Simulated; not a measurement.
# Pd3CeB, revPBE: a self-consistent calculation at fixed positions

Program: an electronic-structure code (development build), plane waves with its own PAW datasets. The cell is a known structure type with other elements put in, then strained and with its atoms displaced. It was generated, and needn't be a real material.

## Input

Lengths are in Å, energies in eV and positions fractional. Keys for the starting density, mixing and convergence are left out.

```yaml
crystal:
  lattice:
    - [4.309071, -0.009636, -0.008265]
    - [-0.009636, 4.352098, -0.058586]
    - [-0.008265, -0.058586, 4.263192]
  atoms:
    - { symbol: Pd, position: [0.990094, 0.482314, 0.483932] }
    - { symbol: Pd, position: [0.49651, 0.006887, 0.511494] }
    - { symbol: Pd, position: [0.51379, 0.499203, 0.006128] }
    - { symbol: Ce, position: [0.993302, 0.009618, 0.994775] }
    - { symbol: B, position: [0.49866, 0.495709, 0.495051] }
kpoints:
  mp_grid: { grid: [4, 4, 4], shift: [0.0, 0.5, 0.5] }
magnetization:
  spin_polarized: false
scf:
  occupations: { method: fermi_dirac }
  lower_state_search: "off"
hamiltonian:
  pseudopotentials: { kind: paw }
  xc: revpbe
basis:
  ecutwfc: 420
```

## Result

- Free energy: -27676.6253 eV per cell, -5535.3251 eV per atom (its zero depends on the PAW datasets)
- Energy extrapolated to zero smearing: -27676.4846 eV per cell
- Valence electrons: 69
- k-points at the start of the run: 32
- Spin: not polarised

Electrons near each atom are the smooth valence density's integral over a sphere (radii in Å: Pd 1.40, Ce 1.40, B 1.15). The spheres may overlap, only waves up to 11 Å⁻¹ are summed, and the values aren't ionic charges.

| Atom | Electrons |
|---|---|
| Pd 1 | 17.51 |
| Pd 2 | 17.49 |
| Pd 3 | 17.53 |
| Ce 4 | 9.37 |
| B 5 | 3.11 |

Long-wave Fourier components of the smooth valence density, as its integral over the cell times exp(-iG·r), in electrons:

| h k l | d, Å | Re | Im |
|---|---|---|---|
| 0 1 0 | 4.351 | -9.17 | -2.82 |
| 1 0 0 | 4.309 | -9.20 | 2.13 |
| 0 0 1 | 4.262 | -9.11 | -0.79 |
| 0 1 -1 | 3.087 | -5.75 | -1.21 |
| 1 -1 0 | 3.069 | -5.79 | -0.81 |
| 1 1 0 | 3.055 | -5.62 | -2.80 |
| 1 0 -1 | 3.036 | -5.79 | 2.15 |
| 1 0 1 | 3.024 | -5.54 | -0.63 |
| 0 1 1 | 3.004 | -5.95 | 4.16 |
| 1 -1 1 | 2.510 | 31.7 | -0.42 |
| 1 1 -1 | 2.509 | 31.7 | 0.63 |
| 1 -1 -1 | 2.471 | 31.0 | -0.36 |
| 1 1 1 | 2.458 | 30.5 | 0.53 |
| 0 2 0 | 2.175 | 27.4 | 0.98 |

This state isn't known to be the ground state.
